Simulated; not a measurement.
# AlTiCu2, PBE0: a self-consistent calculation at fixed positions

Program: an electronic-structure code (development build), plane waves with its own PAW datasets. The cell is strained, with displaced atoms. It was generated, and needn't be a real material.

## Input

Lengths are in Å, energies in eV and positions fractional. Keys for the starting density, mixing and convergence are left out.

```yaml
crystal:
  lattice:
    - [-0.100483, 2.970976, 3.103569]
    - [3.011359, 0.020406, 2.98268]
    - [3.041487, 2.880214, -0.009722]
  atoms:
    - { symbol: Al, position: [0.031852, 0.919848, 0.070434] }
    - { symbol: Ti, position: [0.51214, 0.509976, 0.535218], spin: 1.0 }
    - { symbol: Cu, position: [0.216629, 0.201996, 0.319833], spin: 1.0 }
    - { symbol: Cu, position: [0.754931, 0.700966, 0.748069], spin: 1.0 }
kpoints:
  mp_grid: { grid: [3, 3, 3], shift: [0, 0, 0] }
magnetization:
  spin_polarized: true
scf:
  occupations: { method: fermi_dirac }
hamiltonian:
  pseudopotentials: { kind: paw }
  xc: pbe0
basis:
  ecutwfc: 420
```

## Result

The hybrid ran on the mesh above. Its free energy and density were then corrected to a 5×5×5 mesh, by adding the change that a PBE run showed between the two meshes.

- Free energy: -16286.1607 eV per cell, -4071.5402 eV per atom (its zero depends on the PAW datasets)
- Valence electrons: 53
- k-points at the start of the run: 14
- Spin: collinear
- Total spin moment of the cell: about 0.3 μB

Electrons near each atom are the smooth valence density's integral over a sphere (radii in Å: Al 1.40, Ti 1.40, Cu 1.40). The spheres may overlap, only waves up to 11 Å⁻¹ are summed, and the values aren't ionic charges. The spin moments are the program's own, from other spheres that don't overlap.

| Atom | Electrons | Spin moment, μB |
|---|---|---|
| Al 1 | 2.37 | 0.00 |
| Ti 2 | 11.01 | 0.14 |
| Cu 3 | 18.94 | 0.01 |
| Cu 4 | 18.96 | 0.01 |

Long-wave Fourier components of the smooth valence density, as the integral over the cell of the density times exp(-iG·r), in electrons:

| h k l | d, Å | Re | Im |
|---|---|---|---|
| 1 0 0 | 3.596 | -3.53 | 0.76 |
| 0 0 1 | 3.451 | -13.8 | 2.83 |
| 1 1 1 | 3.444 | -3.33 | 3.34 |
| 0 1 0 | 3.411 | -7.29 | 0.93 |
| 0 1 1 | 3.074 | -21.0 | -4.71 |
| 1 1 0 | 3.044 | -19.2 | -12.1 |
| 1 0 1 | 2.913 | -21.4 | 1.18 |
| 1 0 -1 | 2.210 | 27.3 | 7.63 |
| 2 1 1 | 2.144 | 27.7 | 4.28 |
| 1 -1 0 | 2.139 | 28.3 | -5.11 |
| 1 2 1 | 2.119 | 25.4 | 8.92 |
| 1 1 2 | 2.091 | 26.3 | -3.40 |
| 0 1 -1 | 2.067 | 24.5 | 11.9 |
| 1 -1 -1 | 1.883 | -11.9 | -0.86 |

This state isn't known to be the ground state. The atoms' spin moments are those before the correction to the finer mesh.
